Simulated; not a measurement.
# Mg2Na2O6C2, a composed functional: a self-consistent calculation at fixed positions

Program: an electronic-structure code (development build), plane waves with its own PAW datasets. The cell is a known structure type with other elements put in, at an estimated volume, with no exact symmetry. It was generated, and needn't be a real material.

## Input

Lengths are in Å, energies in eV and positions fractional. Keys for the starting density, mixing and convergence are left out.

```yaml
crystal:
  lattice:
    - [5.04698714, -0.08564756, -0.11041389]
    - [2.59867095, -4.43287392, -0.08789497]
    - [1.05740807, -0.05638739, -5.50738443]
  atoms:
    - { symbol: Mg, position: [0.985932, 0.004513, 0.002059] }
    - { symbol: Mg, position: [0.986622, 0.011774, 0.501556] }
    - { symbol: Na, position: [0.304794, 0.353356, 0.770292] }
    - { symbol: Na, position: [0.703678, 0.678627, 0.231774] }
    - { symbol: O, position: [0.840491, 0.800666, 0.780333] }
    - { symbol: O, position: [0.364489, 0.794857, 0.711349] }
    - { symbol: O, position: [0.178586, 0.174072, 0.215716] }
    - { symbol: O, position: [0.617654, 0.159299, 0.295836] }
    - { symbol: O, position: [0.852048, 0.322058, 0.751902] }
    - { symbol: O, position: [0.197954, 0.616222, 0.260399] }
    - { symbol: C, position: [0.673849, 0.652399, 0.731552] }
    - { symbol: C, position: [0.346823, 0.355067, 0.239003] }
kpoints:
  mp_grid: { grid: [4, 4, 4], shift: [0.0, 0.5, 0.5] }
magnetization:
  spin_polarized: false
scf:
  occupations: { method: fermi_dirac }
  lower_state_search: "off"
hamiltonian:
  pseudopotentials: { kind: paw }
  xc: { exchange: { rpw86: 0.81, rpbe: 0.19 }, correlation: vwn5 }
basis:
  ecutwfc: 420
```

## Result

- Free energy: -10902.9163 eV per cell, -908.5764 eV per atom (its zero depends on the PAW datasets)
- Energy extrapolated to zero smearing: -10902.8247 eV per cell
- Valence electrons: 82
- k-points at the start of the run: 32
- Spin: not polarised

Electrons near each atom are the smooth valence density's integral over a sphere (radii in Å: Mg 1.40, Na 1.40, O 0.95, C 1.06). The spheres may overlap, only waves up to 11 Å⁻¹ are summed, and the values aren't ionic charges.

| Atom | Electrons |
|---|---|
| Mg 1 | 9.59 |
| Mg 2 | 9.66 |
| Na 3 | 8.42 |
| Na 4 | 8.40 |
| O 5 | 5.85 |
| O 6 | 5.94 |
| O 7 | 5.79 |
| O 8 | 6.06 |
| O 9 | 5.90 |
| O 10 | 6.24 |
| C 11 | 4.77 |
| C 12 | 5.93 |

Long-wave Fourier components of the smooth valence density, as its integral over the cell times exp(-iG·r), in electrons:

| h k l | d, Å | Re | Im |
|---|---|---|---|
| 0 0 1 | 5.482 | 0.80 | 0.21 |
| 0 1 0 | 4.388 | 7.27 | -0.27 |
| 1 1 0 | 4.358 | 6.02 | 2.64 |
| 1 0 0 | 4.246 | 11.2 | 0.31 |
| 1 1 1 | 3.784 | 0.76 | 3.31 |
| 1 0 1 | 3.680 | 0.99 | 1.76 |
| 0 1 1 | 3.449 | -2.58 | -2.04 |
| 0 1 -1 | 3.403 | 0.71 | 1.13 |
| 1 1 -1 | 3.131 | -6.14 | -2.54 |
| 1 0 -1 | 3.106 | 2.49 | -2.41 |
| 0 0 2 | 2.741 | -26.0 | -0.14 |
| 1 1 2 | 2.552 | 11.7 | -1.17 |
| 1 2 0 | 2.551 | 20.4 | -3.38 |
| 1 0 2 | 2.510 | 13.8 | 1.93 |

This state isn't known to be the ground state.
